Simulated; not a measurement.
# Zr3Ge, PBE: a self-consistent calculation at fixed positions

Program: an electronic-structure code (development build), plane waves with its own PAW datasets. The cell is a known structure type with other elements put in, then strained and with its atoms displaced. It was generated, and needn't be a real material.

## Input

Lengths are in Å, energies in eV and positions fractional. Keys for the starting density, mixing and convergence are left out.

```yaml
crystal:
  lattice:
    - [4.241998, -0.060221, 0.002343]
    - [-0.060221, 4.263911, 0.074199]
    - [0.002343, 0.074199, 4.192219]
  atoms:
    - { symbol: Zr, position: [0.008232, 0.503447, 0.497803] }
    - { symbol: Zr, position: [0.499514, 0.002369, 0.522879] }
    - { symbol: Zr, position: [0.505994, 0.506822, 0.989507] }
    - { symbol: Ge, position: [0.980292, 0.009148, 0.999759] }
kpoints:
  mp_grid: { grid: [4, 4, 4], shift: [0.5, 0.5, 0.0] }
magnetization:
  spin_polarized: false
scf:
  occupations: { method: fermi_dirac }
  lower_state_search: "off"
hamiltonian:
  pseudopotentials: { kind: paw }
  xc: pbe
basis:
  ecutwfc: 420
```

## Result

- Free energy: -16847.7164 eV per cell, -4211.9291 eV per atom (its zero depends on the PAW datasets)
- Energy extrapolated to zero smearing: -16847.6407 eV per cell
- Valence electrons: 50
- k-points at the start of the run: 32
- Spin: not polarised

Electrons near each atom are the smooth valence density's integral over a sphere (radii in Å: Zr 1.40, Ge 1.40). The spheres may overlap, only waves up to 11 Å⁻¹ are summed, and the values aren't ionic charges.

| Atom | Electrons |
|---|---|
| Zr 1 | 10.28 |
| Zr 2 | 10.30 |
| Zr 3 | 10.31 |
| Ge 4 | 13.20 |

Long-wave Fourier components of the smooth valence density, as its integral over the cell times exp(-iG·r), in electrons:

| h k l | d, Å | Re | Im |
|---|---|---|---|
| 0 1 0 | 4.261 | 3.11 | -0.25 |
| 1 0 0 | 4.241 | 3.03 | 1.29 |
| 0 0 1 | 4.190 | 3.21 | 1.64 |
| 1 -1 0 | 3.049 | 3.67 | 1.88 |
| 0 1 1 | 3.041 | 3.88 | 0.22 |
| 1 0 1 | 2.983 | 3.71 | 0.43 |
| 1 0 -1 | 2.978 | 3.76 | 3.05 |
| 1 1 0 | 2.964 | 3.82 | 0.66 |
| 0 1 -1 | 2.936 | 3.92 | -0.89 |
| 1 -1 -1 | 2.494 | 22.3 | 1.80 |
| 1 1 1 | 2.450 | 21.9 | -0.46 |
| 1 -1 1 | 2.438 | 21.7 | 1.22 |
| 1 1 -1 | 2.391 | 21.2 | 0.10 |
| 0 2 0 | 2.130 | 18.2 | -1.44 |

This state isn't known to be the ground state.
